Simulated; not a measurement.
# ZnI2, LDA: a self-consistent calculation at fixed positions

Program: an electronic-structure code (development build), plane waves with its own PAW datasets. The cell is a known structure type with other elements put in, at an estimated volume, with no exact symmetry. It was generated, and needn't be a real material.

## Input

Lengths are in Å, energies in eV and positions fractional. Keys for the starting density, mixing and convergence are left out.

```yaml
crystal:
  lattice:
    - [4.28203046, 0.18645067, 0.10796038]
    - [-1.97954369, 3.52497219, -0.10008659]
    - [-1.90513976, 1.02306509, 7.13740352]
  atoms:
    - { symbol: Zn, position: [0.998261, 0.968851, 0.999735] }
    - { symbol: I, position: [0.276964, 0.727626, 0.763433] }
    - { symbol: I, position: [0.742639, 0.259491, 0.257458] }
kpoints:
  mp_grid: { grid: [5, 5, 3], shift: [0.5, 0.5, 0.5] }
magnetization:
  spin_polarized: false
scf:
  occupations: { method: fermi_dirac }
  lower_state_search: "off"
hamiltonian:
  pseudopotentials: { kind: paw }
  xc: lda
basis:
  ecutwfc: 420
```

## Result

- Free energy: -17958.7306 eV per cell, -5986.2435 eV per atom (its zero depends on the PAW datasets)
- Energy extrapolated to zero smearing: -17958.7304 eV per cell
- Valence electrons: 46
- k-points at the start of the run: 38
- Spin: not polarised

Electrons near each atom are the smooth valence density's integral over a sphere (radii in Å: Zn 1.40, I 1.40). The spheres may overlap, only waves up to 11 Å⁻¹ are summed, and the values aren't ionic charges.

| Atom | Electrons |
|---|---|
| Zn 1 | 10.80 |
| I 2 | 15.01 |
| I 3 | 15.02 |

Long-wave Fourier components of the smooth valence density, as the integral over the cell of the density times exp(-iG·r), in electrons:

| h k l | d, Å | Re | Im |
|---|---|---|---|
| 0 0 1 | 7.198 | 11.6 | -0.05 |
| 1 0 0 | 3.785 | 6.73 | 0.26 |
| 0 0 2 | 3.599 | -13.9 | 3.07 |
| 0 1 0 | 3.574 | 6.59 | 1.66 |
| 1 0 -1 | 3.569 | -13.9 | -0.01 |
| 1 -1 -1 | 3.458 | 13.0 | -1.81 |
| 1 -1 0 | 3.419 | -13.0 | 0.58 |
| 0 1 1 | 3.392 | -13.5 | 2.32 |
| 1 0 1 | 3.168 | 29.3 | -2.54 |
| 0 1 -1 | 3.039 | 28.4 | 3.77 |
| 1 -1 -2 | 2.883 | 27.2 | -0.99 |
| 1 0 -2 | 2.819 | 9.31 | 0.15 |
| 1 -1 1 | 2.816 | 3.66 | -0.75 |
| 0 1 2 | 2.730 | 8.86 | 1.48 |

This state isn't known to be the ground state.
